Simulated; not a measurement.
# GeS4AuLi2, PBE: a self-consistent calculation at fixed positions

Program: an electronic-structure code (development build), plane waves with its own PAW datasets. The cell is a known structure type with other elements put in, then strained and with its atoms displaced. It was generated, and needn't be a real material.

## Input

Lengths are in Å, energies in eV and positions fractional. Keys for the starting density, mixing and convergence are left out.

```yaml
crystal:
  lattice:
    - [-3.201067, 3.190006, 3.700293]
    - [3.281328, -3.286622, 3.849582]
    - [3.031282, 3.116838, -3.78184]
  atoms:
    - { symbol: Ge, position: [0.503639, 0.500543, 0.995517] }
    - { symbol: S, position: [0.15065, 0.538706, 0.006587] }
    - { symbol: S, position: [0.461476, 0.478598, 0.618027] }
    - { symbol: S, position: [0.51556, 0.134252, 0.980464] }
    - { symbol: S, position: [0.838939, 0.845426, 0.373233] }
    - { symbol: Au, position: [0.007134, 0.008616, 0.009317] }
    - { symbol: Li, position: [0.748297, 0.247485, 0.506022] }
    - { symbol: Li, position: [0.25093, 0.749832, 0.508101] }
kpoints:
  mp_grid: { grid: [4, 4, 4], shift: [0.0, 0.5, 0.0] }
magnetization:
  spin_polarized: false
scf:
  occupations: { method: fermi_dirac }
  lower_state_search: "off"
hamiltonian:
  pseudopotentials: { kind: paw }
  xc: pbe
basis:
  ecutwfc: 420
```

## Result

- Free energy: -21464.3623 eV per cell, -2683.0453 eV per atom (its zero depends on the PAW datasets)
- Energy extrapolated to zero smearing: -21464.2903 eV per cell
- Valence electrons: 63
- k-points at the start of the run: 32
- Spin: not polarised

Electrons near each atom are the smooth valence density's integral over a sphere (radii in Å: Ge 1.40, S 1.32, Au 1.40, Li 1.40). The spheres may overlap, only waves up to 11 Å⁻¹ are summed, and the values aren't ionic charges.

| Atom | Electrons |
|---|---|
| Ge 1 | 14.08 |
| S 2 | 5.41 |
| S 3 | 5.51 |
| S 4 | 5.36 |
| S 5 | 5.54 |
| Au 6 | 17.48 |
| Li 7 | 2.90 |
| Li 8 | 3.12 |

Long-wave Fourier components of the smooth valence density, as its integral over the cell times exp(-iG·r), in electrons:

| h k l | d, Å | Re | Im |
|---|---|---|---|
| 0 1 -1 | 4.896 | 0.47 | 0.31 |
| 0 1 0 | 4.888 | 0.61 | 0.04 |
| 1 0 -1 | 4.791 | 0.41 | 1.03 |
| 1 0 0 | 4.778 | 0.03 | -0.92 |
| 1 -1 0 | 4.580 | 24.2 | 0.45 |
| 0 0 1 | 4.342 | 24.0 | -0.19 |
| 1 1 -1 | 3.773 | 14.1 | -1.49 |
| 1 -1 -1 | 3.152 | 17.3 | 0.46 |
| 1 -1 1 | 3.149 | 17.7 | -1.36 |
| 0 2 -1 | 2.960 | 24.1 | -8.94 |
| 2 0 -1 | 2.866 | 24.3 | -8.61 |
| 1 1 -2 | 2.853 | 23.7 | 7.42 |
| 1 1 0 | 2.844 | 23.0 | 5.91 |
| 1 -2 1 | 2.719 | 3.24 | -4.64 |

This state isn't known to be the ground state.
